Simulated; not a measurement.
# Cd2P2Se6, r2SCAN: a self-consistent calculation at fixed positions

Program: an electronic-structure code (development build), plane waves with its own PAW datasets. The cell is a known structure type with other elements put in, at an estimated volume. It was generated, and needn't be a real material.

## Input

Lengths are in Å, energies in eV and positions fractional. Keys for the starting density, mixing and convergence are left out.

```yaml
crystal:
  lattice:
    - [3.266516, 5.657769, 0.0]
    - [-3.266516, 5.657769, 0.0]
    - [-3.266516, 1.885919, 6.81924]
  atoms:
    - { symbol: Cd, position: [0.3291, 0.3418, 0.9873] }
    - { symbol: Cd, position: [0.67128, 0.65744, 0.01394] }
    - { symbol: P, position: [0.0567, 0.8866, 0.17] }
    - { symbol: P, position: [0.9424, 0.1152, 0.8271] }
    - { symbol: Se, position: [0.7651, 0.1362, 0.2603] }
    - { symbol: Se, position: [0.0987, 0.5048, 0.2603] }
    - { symbol: Se, position: [0.3965, 0.8384, 0.2603] }
    - { symbol: Se, position: [0.2303, 0.8648, 0.7413] }
    - { symbol: Se, position: [0.9049, 0.489, 0.7413] }
    - { symbol: Se, position: [0.6061, 0.1636, 0.7413] }
kpoints:
  mp_grid: { grid: [4, 4, 3], shift: [0.0, 0.5, 0.0] }
magnetization:
  spin_polarized: false
scf:
  occupations: { method: methfessel_paxton, width: 0.0223 }
  lower_state_search: "off"
hamiltonian:
  pseudopotentials: { kind: paw }
  xc: r2scan
basis:
  ecutwfc: 500
```

## Result

- Free energy: -50927.4742 eV per cell, -5092.7474 eV per atom (its zero depends on the PAW datasets)
- Energy extrapolated to zero smearing: -50927.4742 eV per cell
- Valence electrons: 146
- k-points at the start of the run: 24
- Spin: not polarised

Electrons near each atom are the smooth valence density's integral over a sphere (radii in Å: Cd 1.40, P 1.39, Se 1.40). The spheres may overlap, only waves up to 11 Å⁻¹ are summed, and the values aren't ionic charges.

| Atom | Electrons |
|---|---|
| Cd 1 | 18.58 |
| Cd 2 | 18.57 |
| P 3 | 5.17 |
| P 4 | 5.31 |
| Se 5 | 15.14 |
| Se 6 | 15.14 |
| Se 7 | 15.14 |
| Se 8 | 15.17 |
| Se 9 | 15.17 |
| Se 10 | 15.17 |

Long-wave Fourier components of the smooth valence density, as the integral over the cell of the density times exp(-iG·r), in electrons:

| h k l | d, Å | Re | Im |
|---|---|---|---|
| 0 0 1 | 6.819 | 34.8 | -0.08 |
| 0 1 1 | 5.453 | -6.03 | 0.01 |
| 1 0 0 | 5.453 | -6.03 | 0.00 |
| 1 1 0 | 5.453 | -6.03 | 0.00 |
| 0 1 0 | 4.951 | -8.61 | -0.75 |
| 1 0 -1 | 4.951 | -8.62 | -0.76 |
| 1 1 1 | 4.951 | -8.62 | 0.76 |
| 1 1 -1 | 3.794 | -16.5 | -0.74 |
| 0 1 2 | 3.794 | -16.4 | 0.74 |
| 1 0 1 | 3.794 | -16.5 | 0.74 |
| 0 0 2 | 3.410 | -43.4 | 0.43 |
| 0 1 -1 | 3.315 | -22.1 | -0.05 |
| 1 0 -2 | 3.315 | -22.1 | -0.06 |
| 1 1 2 | 3.315 | -22.1 | 0.06 |

This state isn't known to be the ground state.
